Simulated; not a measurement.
# O4Cu2Ag2, a composed functional: a self-consistent calculation at fixed positions

Program: an electronic-structure code (development build), plane waves with its own PAW datasets. The cell matches entry 1509290 of the Crystallography Open Database, at 1.001 times its volume per atom.

## Input

Lengths are in Å, energies in eV and positions fractional. Keys for the starting density, mixing and convergence are left out.

```yaml
crystal:
  lattice:
    - [5.86808029, 0.0, 0.0]
    - [0.0, 2.80733875, 0.0]
    - [-1.88935639, 0.0, 5.77843392]
  atoms:
    - { symbol: O, position: [0.2969, 0.504, 0.3561] }
    - { symbol: O, position: [0.7031, 0.004, 0.1439] }
    - { symbol: O, position: [0.7031, 0.496, 0.6439] }
    - { symbol: O, position: [0.2969, 0.996, 0.8561] }
    - { symbol: Cu, position: [0.5, 0.0, 0.5] }
    - { symbol: Cu, position: [0.5, 0.5, 0.0] }
    - { symbol: Ag, position: [0.0, 0.0, 0.0] }
    - { symbol: Ag, position: [0.0, 0.5, 0.5] }
kpoints:
  mp_grid: { grid: [3, 6, 3], shift: [0.0, 0.0, 0.5] }
magnetization:
  spin_polarized: false
scf:
  occupations: { method: fermi_dirac }
  lower_state_search: "off"
hamiltonian:
  pseudopotentials: { kind: paw }
  xc: { exchange: r2scan, correlation: pbesol }
basis:
  ecutwfc: 500
```

## Result

- Free energy: -30770.2233 eV per cell, -3846.2779 eV per atom (its zero depends on the PAW datasets)
- Energy extrapolated to zero smearing: -30770.1960 eV per cell
- Valence electrons: 100
- k-points at the start of the run: 20
- Spin: not polarised

Electrons near each atom are the smooth valence density's integral over a sphere (radii in Å: O 0.95, Cu 1.40, Ag 1.40). The spheres may overlap, only waves up to 11 Å⁻¹ are summed, and the values aren't ionic charges.

| Atom | Electrons |
|---|---|
| O 1 | 5.65 |
| O 2 | 5.65 |
| O 3 | 5.65 |
| O 4 | 5.65 |
| Cu 5 | 19.48 |
| Cu 6 | 19.48 |
| Ag 7 | 18.00 |
| Ag 8 | 18.00 |

Long-wave Fourier components of the smooth valence density, as its integral over the cell times exp(-iG·r), in electrons:

| h k l | d, Å | Re | Im |
|---|---|---|---|
| 1 0 0 | 5.577 | -7.70 | 0.00 |
| 1 0 -2 | 2.970 | -18.6 | 0.00 |
| 0 0 2 | 2.889 | 48.8 | 0.00 |
| 2 0 0 | 2.789 | 37.7 | 0.00 |
| 0 1 1 | 2.525 | 5.09 | 0.00 |
| 0 1 -1 | 2.525 | 5.09 | 0.00 |
| 1 1 0 | 2.508 | 0.38 | 0.00 |
| 1 -1 0 | 2.508 | -0.38 | 0.00 |
| 1 1 -1 | 2.428 | 33.0 | 0.00 |
| 1 -1 -1 | 2.428 | 33.0 | 0.00 |
| 2 0 -2 | 2.417 | 58.0 | 0.00 |
| 1 0 2 | 2.291 | 9.04 | 0.00 |
| 1 1 1 | 2.191 | 51.1 | 0.00 |
| 1 -1 1 | 2.191 | 51.1 | 0.00 |

This state isn't known to be the ground state.
